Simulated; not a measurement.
# O2SbCu2, r2SCAN with spin-orbit coupling: a self-consistent calculation at fixed positions

Program: an electronic-structure code (development build), plane waves with its own PAW datasets. The cell is a crystal's, with a point defect. It was generated, and needn't be a real material.

## Input

Lengths are in Å, energies in eV and positions fractional. Keys for the starting density, mixing and convergence are left out.

```yaml
crystal:
  lattice:
    - [-4.476179, 0.031548, 0.042849]
    - [-0.049699, -0.077541, 5.253523]
    - [-0.056602, 4.467284, 2.559474]
  atoms:
    - { symbol: O, position: [0.766199, 0.142214, 0.734066] }
    - { symbol: O, position: [0.22733, 0.860343, 0.280265] }
    - { symbol: Sb, position: [0.242158, 0.307448, 0.371484] }
    - { symbol: Cu, position: [0.044903, 0.03739, 0.966303] }
    - { symbol: Cu, position: [0.491148, 0.004028, 0.023494] }
kpoints:
  mp_grid: { grid: [4, 4, 4], shift: [0.5, 0.0, 0.0] }
magnetization:
  noncollinear: true
  spin_orbit: true
scf:
  occupations: { method: fermi_dirac }
hamiltonian:
  pseudopotentials: { kind: paw_fr }
  xc: r2scan
basis:
  ecutwfc: 500
```

## Result

- Free energy: -20877.8857 eV per cell, -4175.5771 eV per atom (its zero depends on the PAW datasets)
- Energy extrapolated to zero smearing: -20877.8406 eV per cell
- Valence electrons: 65
- k-points at the start of the run: 32
- Spin: spinor wavefunctions, with every site's spin moment under 0.01 μB

Electrons near each atom are the smooth valence density's integral over a sphere (radii in Å: O 0.95, Sb 1.40, Cu 1.40). The spheres may overlap, only waves up to 11 Å⁻¹ are summed, and the values aren't ionic charges.

| Atom | Electrons |
|---|---|
| O 1 | 5.79 |
| O 2 | 5.89 |
| Sb 3 | 12.68 |
| Cu 4 | 20.67 |
| Cu 5 | 20.15 |

Long-wave Fourier components of the smooth valence density, as its integral over the cell times exp(-iG·r), in electrons:

| h k l | d, Å | Re | Im |
|---|---|---|---|
| 0 1 0 | 4.597 | 35.6 | -15.1 |
| 0 0 1 | 4.504 | 23.2 | -6.93 |
| 0 1 1 | 4.479 | 35.2 | 6.54 |
| 1 0 0 | 4.475 | 1.21 | -16.7 |
| 1 1 0 | 3.222 | -2.96 | -4.92 |
| 1 1 1 | 3.204 | 1.45 | 1.79 |
| 1 0 1 | 3.198 | -16.2 | 6.44 |
| 1 -1 0 | 3.191 | 2.05 | 1.50 |
| 1 0 -1 | 3.152 | 13.6 | -2.92 |
| 1 -1 -1 | 3.129 | -1.07 | -3.12 |
| 0 1 -1 | 2.641 | 26.1 | -1.53 |
| 0 2 1 | 2.626 | 42.4 | -5.97 |
| 0 1 2 | 2.574 | 26.7 | -3.38 |
| 0 2 0 | 2.298 | 17.1 | -1.70 |

A later search on this cell and these settings reached a state 1.3 meV per atom lower, so the state above isn't the ground state.
